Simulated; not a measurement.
# Bi2, r2SCAN: a self-consistent calculation at fixed positions

Program: an electronic-structure code (development build), plane waves with its own PAW datasets. The cell is a known structure type with other elements put in, at an estimated volume. It was generated, and needn't be a real material.

## Input

Lengths are in Å, energies in eV and positions fractional. Keys for the starting density, mixing and convergence are left out.

```yaml
crystal:
  lattice:
    - [3.916919, 0.0, 0.0]
    - [-1.95846, 3.392154, 0.0]
    - [0.0, 0.0, 6.217606]
  atoms:
    - { symbol: Bi, position: [0.3333, 0.6667, 0.25] }
    - { symbol: Bi, position: [0.6666, 0.3333, 0.75] }
kpoints:
  mp_grid: { grid: [5, 5, 3], shift: [0.0, 0.0, 0.0] }
magnetization:
  spin_polarized: false
scf:
  occupations: { method: methfessel_paxton, width: 0.1301 }
  lower_state_search: "off"
hamiltonian:
  pseudopotentials: { kind: paw }
  xc: r2scan
basis:
  ecutwfc: 500
```

## Result

- Free energy: -24820.8057 eV per cell, -12410.4028 eV per atom (its zero depends on the PAW datasets)
- Energy extrapolated to zero smearing: -24820.8044 eV per cell
- Valence electrons: 30
- k-points at the start of the run: 18
- Spin: not polarised

Electrons near each atom are the smooth valence density's integral over a sphere (radii in Å: Bi 1.40). The spheres may overlap, only waves up to 11 Å⁻¹ are summed, and the values aren't ionic charges.

| Atom | Electrons |
|---|---|
| Bi 1 | 12.60 |
| Bi 2 | 12.60 |

Long-wave Fourier components of the smooth valence density, as its integral over the cell times exp(-iG·r), in electrons:

| h k l | d, Å | Re | Im |
|---|---|---|---|
| 0 1 0 | 3.392 | -8.80 | 0.00 |
| 1 0 0 | 3.392 | -8.81 | 0.00 |
| 1 -1 0 | 3.392 | -8.81 | 0.00 |
| 0 0 2 | 3.109 | -16.2 | 0.00 |
| 0 1 1 | 2.978 | 13.4 | 0.00 |
| 0 1 -1 | 2.978 | -13.4 | 0.00 |
| 1 0 1 | 2.978 | -13.4 | 0.00 |
| 1 0 -1 | 2.978 | 13.4 | 0.00 |
| 1 -1 1 | 2.978 | 13.4 | 0.00 |
| 1 -1 -1 | 2.978 | -13.4 | 0.00 |
| 0 1 2 | 2.292 | 5.53 | 0.00 |
| 0 1 -2 | 2.292 | 5.53 | 0.00 |
| 1 0 2 | 2.292 | 5.54 | 0.00 |
| 1 0 -2 | 2.292 | 5.54 | 0.00 |

This state isn't known to be the ground state.
